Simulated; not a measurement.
# Nb3Mn3Ge3, PBE +U: a self-consistent calculation at fixed positions

Program: an electronic-structure code (development build), plane waves with its own PAW datasets. The cell matches entry 1008964 of the Crystallography Open Database, at 1.039 times its volume per atom.

## Input

Lengths are in Å, energies in eV and positions fractional. Keys for the starting density, mixing and convergence are left out.

```yaml
crystal:
  lattice:
    - [6.623674, 0.0, 0.0]
    - [-3.311837, 5.736274, 0.0]
    - [0.0, 0.0, 3.677456]
  atoms:
    - { symbol: Nb, position: [0.582, 0.0, 0.5], spin: 1.0 }
    - { symbol: Nb, position: [0.418, 0.418, 0.5], spin: 1.0 }
    - { symbol: Nb, position: [0.0, 0.582, 0.5], spin: 1.0 }
    - { symbol: Mn, position: [0.252, 0.0, 0.0], spin: 4.5 }
    - { symbol: Mn, position: [0.748, 0.748, 0.0], spin: 4.5 }
    - { symbol: Mn, position: [0.0, 0.252, 0.0], spin: 4.5 }
    - { symbol: Ge, position: [0.3333, 0.6667, 0.0], spin: 0.0 }
    - { symbol: Ge, position: [0.6667, 0.3333, 0.0], spin: 0.0 }
    - { symbol: Ge, position: [0.0, 0.0, 0.5], spin: 0.0 }
kpoints:
  mp_grid: { grid: [3, 3, 5], shift: [0.0, 0.0, 0.5] }
magnetization:
  spin_polarized: true
  magnetic_field: -5.76
scf:
  occupations: { method: gaussian, width: 0.2764 }
hamiltonian:
  pseudopotentials: { kind: paw }
  xc: pbe
  hubbard:
    projectors: all-electron-ortho-atomic
    sites:
      - { species: Mn, l: d, u_eff: 3.24 }
      - { species: Nb, l: d, u_eff: 2.66 }
basis:
  ecutwfc: 420
```

## Result

- Free energy: -38226.1153 eV per cell, -4247.3461 eV per atom (its zero depends on the PAW datasets)
- Energy extrapolated to zero smearing: -38226.0397 eV per cell
- Valence electrons: 126
- k-points at the start of the run: 12
- Spin: collinear
- Total spin moment of the cell: about -9.4 μB

Electrons near each atom are the smooth valence density's integral over a sphere (radii in Å: Nb 1.40, Mn 1.40, Ge 1.40). The spheres may overlap, only waves up to 11 Å⁻¹ are summed, and the values aren't ionic charges. The spin moments are the program's own, from other spheres that don't overlap.

| Atom | Electrons | Spin moment, μB |
|---|---|---|
| Nb 1 | 11.33 | 0.57 |
| Nb 2 | 11.33 | 0.57 |
| Nb 3 | 11.33 | 0.57 |
| Mn 4 | 14.54 | -3.75 |
| Mn 5 | 14.54 | -3.75 |
| Mn 6 | 14.54 | -3.75 |
| Ge 7 | 13.53 | -0.01 |
| Ge 8 | 13.53 | -0.01 |
| Ge 9 | 13.57 | 0.06 |

Long-wave Fourier components of the smooth valence density, as its integral over the cell times exp(-iG·r), in electrons:

| h k l | d, Å | Re | Im |
|---|---|---|---|
| 0 1 0 | 5.736 | 5.13 | 0.00 |
| 1 0 0 | 5.736 | 5.13 | 0.00 |
| 1 -1 0 | 5.736 | 5.12 | 0.00 |
| 0 0 1 | 3.678 | 20.6 | 0.00 |
| 1 1 0 | 3.312 | 10.3 | -8.38 |
| 2 -1 0 | 3.312 | 10.3 | 8.38 |
| 1 -2 0 | 3.312 | 10.3 | -8.38 |
| 0 1 1 | 3.096 | -4.28 | 0.00 |
| 0 1 -1 | 3.096 | -4.28 | 0.00 |
| 1 0 1 | 3.096 | -4.28 | 0.00 |
| 1 0 -1 | 3.096 | -4.28 | 0.00 |
| 1 -1 1 | 3.096 | -4.29 | 0.00 |
| 1 -1 -1 | 3.096 | -4.29 | 0.00 |
| 0 2 0 | 2.868 | 2.98 | 0.00 |

This state isn't known to be the ground state.
